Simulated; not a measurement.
# Sb2FeIn6, r2SCAN: a self-consistent calculation at fixed positions

Program: an electronic-structure code (development build), plane waves with its own PAW datasets. The cell is a known structure type with other elements put in, at an estimated volume. It was generated, and needn't be a real material.

## Input

Lengths are in Å, energies in eV and positions fractional. Keys for the starting density, mixing and convergence are left out.

```yaml
crystal:
  lattice:
    - [4.016252, 6.956348, 0.0]
    - [-4.016252, 6.956348, 0.0]
    - [0.0, 0.0, 4.097189]
  atoms:
    - { symbol: Sb, position: [0.3333, 0.3334, 0.0] }
    - { symbol: Sb, position: [0.6667, 0.6666, 0.0] }
    - { symbol: Fe, position: [0.0, 0.0, 0.5] }
    - { symbol: In, position: [0.599, 0.401, 0.5] }
    - { symbol: In, position: [0.401, 0.0, 0.5] }
    - { symbol: In, position: [0.0, 0.599, 0.5] }
    - { symbol: In, position: [0.24, 0.76, 0.0] }
    - { symbol: In, position: [0.76, 0.0, 0.0] }
    - { symbol: In, position: [0.0, 0.24, 0.0] }
kpoints:
  mp_grid: { grid: [3, 3, 5], shift: [0.0, 0.0, 0.5] }
magnetization:
  spin_polarized: false
scf:
  occupations: { method: fermi_dirac }
  lower_state_search: "off"
hamiltonian:
  pseudopotentials: { kind: paw }
  xc: r2scan
basis:
  ecutwfc: 500
```

## Result

- Free energy: -51153.0964 eV per cell, -5683.6774 eV per atom (its zero depends on the PAW datasets)
- Energy extrapolated to zero smearing: -51152.9900 eV per cell
- Valence electrons: 124
- k-points at the start of the run: 12
- Spin: not polarised

Electrons near each atom are the smooth valence density's integral over a sphere (radii in Å: Sb 1.40, Fe 1.40, In 1.40). The spheres may overlap, only waves up to 11 Å⁻¹ are summed, and the values aren't ionic charges.

| Atom | Electrons |
|---|---|
| Sb 1 | 13.09 |
| Sb 2 | 13.09 |
| Fe 3 | 15.36 |
| In 4 | 11.33 |
| In 5 | 11.33 |
| In 6 | 11.33 |
| In 7 | 11.38 |
| In 8 | 11.38 |
| In 9 | 11.38 |

Long-wave Fourier components of the smooth valence density, as its integral over the cell times exp(-iG·r), in electrons:

| h k l | d, Å | Re | Im |
|---|---|---|---|
| 0 1 0 | 6.956 | 7.40 | 0.00 |
| 1 1 0 | 6.956 | 7.41 | 0.00 |
| 1 0 0 | 6.956 | 7.41 | 0.00 |
| 0 0 1 | 4.097 | 8.57 | 0.00 |
| 1 2 0 | 4.016 | 14.8 | -2.19 |
| 1 -1 0 | 4.016 | 14.8 | -2.19 |
| 2 1 0 | 4.016 | 14.8 | 2.19 |
| 0 1 1 | 3.530 | -7.52 | 0.00 |
| 0 1 -1 | 3.530 | -7.52 | 0.00 |
| 1 0 1 | 3.530 | -7.51 | 0.00 |
| 1 0 -1 | 3.530 | -7.51 | 0.00 |
| 1 1 1 | 3.530 | -7.51 | 0.00 |
| 1 1 -1 | 3.530 | -7.51 | 0.00 |
| 0 2 0 | 3.478 | 7.99 | 0.00 |

This state isn't known to be the ground state.
